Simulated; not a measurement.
# RbO2Os, PBE: a self-consistent calculation at fixed positions

Program: an electronic-structure code (development build), plane waves with its own PAW datasets. The cell is a known structure type with other elements put in, then strained and with its atoms displaced. It was generated, and needn't be a real material.

## Input

Lengths are in Å, energies in eV and positions fractional. Keys for the starting density, mixing and convergence are left out.

```yaml
crystal:
  lattice:
    - [3.375203, -0.024008, 0.043944]
    - [-1.708393, 2.894876, -0.016037]
    - [-1.612874, 0.985696, 6.160054]
  atoms:
    - { symbol: Rb, position: [0.966803, 0.955884, 0.972042] }
    - { symbol: O, position: [0.257932, 0.829063, 0.680676] }
    - { symbol: O, position: [0.803899, 0.26882, 0.322307] }
    - { symbol: Os, position: [0.495148, 0.454644, 0.483531] }
kpoints:
  mp_grid: { grid: [6, 6, 3], shift: [0.0, 0.5, 0.5] }
magnetization:
  spin_polarized: false
scf:
  occupations: { method: fermi_dirac, width: 0.0528 }
  lower_state_search: "off"
hamiltonian:
  pseudopotentials: { kind: paw }
  xc: pbe
basis:
  ecutwfc: 420
```

## Result

- Free energy: -15783.4369 eV per cell, -3945.8592 eV per atom (its zero depends on the PAW datasets)
- Energy extrapolated to zero smearing: -15783.4106 eV per cell
- Valence electrons: 37
- k-points at the start of the run: 54
- Spin: not polarised

Electrons near each atom are the smooth valence density's integral over a sphere (radii in Å: Rb 1.40, O 0.95, Os 1.40). The spheres may overlap, only waves up to 11 Å⁻¹ are summed, and the values aren't ionic charges.

| Atom | Electrons |
|---|---|
| Rb 1 | 7.57 |
| O 2 | 5.61 |
| O 3 | 5.62 |
| Os 4 | 14.71 |

Long-wave Fourier components of the smooth valence density, as its integral over the cell times exp(-iG·r), in electrons:

| h k l | d, Å | Re | Im |
|---|---|---|---|
| 0 0 1 | 6.178 | -11.4 | -0.10 |
| 0 0 2 | 3.089 | 7.20 | 3.44 |
| 1 -1 -1 | 2.885 | -3.37 | 2.24 |
| 1 0 0 | 2.870 | -3.61 | 0.28 |
| 0 1 0 | 2.846 | -2.92 | -1.80 |
| 1 -1 0 | 2.811 | 4.03 | -3.33 |
| 0 1 1 | 2.756 | 3.22 | 7.29 |
| 1 0 -1 | 2.743 | 4.10 | 1.00 |
| 1 0 1 | 2.482 | 16.3 | 0.84 |
| 1 -1 -2 | 2.454 | 15.5 | -3.56 |
| 0 1 -1 | 2.443 | 15.8 | -0.21 |
| 1 -1 1 | 2.322 | 1.06 | 1.82 |
| 0 1 2 | 2.280 | 0.75 | -2.98 |
| 1 0 -2 | 2.254 | 0.78 | -0.04 |

This state isn't known to be the ground state.
